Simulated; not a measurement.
# NaCl, PBE: a self-consistent calculation at fixed positions

Program: an electronic-structure code (development build), plane waves with its own PAW datasets. The cell matches entry 2108652 of the Crystallography Open Database, at 1.138 times its volume per atom.

## Input

Lengths are in Å, energies in eV and positions fractional. Keys for the starting density, mixing and convergence are left out.

```yaml
crystal:
  lattice:
    - [0.0, 2.925438, 2.925438]
    - [2.925438, 0.0, 2.925438]
    - [2.925438, 2.925438, 0.0]
  atoms:
    - { symbol: Na, position: [0.0, 0.0, 0.0] }
    - { symbol: Cl, position: [0.5, 0.5, 0.5] }
kpoints:
  mp_grid: { grid: [5, 5, 5], shift: [0.0, 0.0, 0.0] }
magnetization:
  spin_polarized: false
scf:
  occupations: { method: fermi_dirac, width: 0.0385 }
  lower_state_search: "off"
hamiltonian:
  pseudopotentials: { kind: paw }
  xc: pbe
basis:
  ecutwfc: 420
```

## Result

- Free energy: -2569.5343 eV per cell, -1284.7671 eV per atom (its zero depends on the PAW datasets)
- Energy extrapolated to zero smearing: -2569.5343 eV per cell
- Valence electrons: 16
- k-points at the start of the run: 10
- Spin: not polarised

Electrons near each atom are the smooth valence density's integral over a sphere (radii in Å: Na 1.40, Cl 1.28). The spheres may overlap, only waves up to 11 Å⁻¹ are summed, and the values aren't ionic charges.

| Atom | Electrons |
|---|---|
| Na 1 | 8.18 |
| Cl 2 | 6.22 |

Long-wave Fourier components of the smooth valence density, as its integral over the cell times exp(-iG·r), in electrons:

| h k l | d, Å | Re | Im |
|---|---|---|---|
| 0 0 1 | 3.378 | 2.79 | 0.00 |
| 0 1 0 | 3.378 | 2.79 | 0.00 |
| 1 0 0 | 3.378 | 2.79 | 0.00 |
| 1 1 1 | 3.378 | 2.79 | 0.00 |
| 0 1 1 | 2.925 | 10.0 | 0.00 |
| 1 0 1 | 2.925 | 10.0 | 0.00 |
| 1 1 0 | 2.925 | 10.0 | 0.00 |
| 0 1 -1 | 2.069 | 6.99 | 0.00 |
| 1 0 -1 | 2.069 | 6.99 | 0.00 |
| 1 1 2 | 2.069 | 6.99 | 0.00 |
| 1 2 1 | 2.069 | 6.99 | 0.00 |
| 1 -1 0 | 2.069 | 6.99 | 0.00 |
| 2 1 1 | 2.069 | 6.99 | 0.00 |
| 0 1 2 | 1.764 | 4.02 | 0.00 |

This state isn't known to be the ground state.
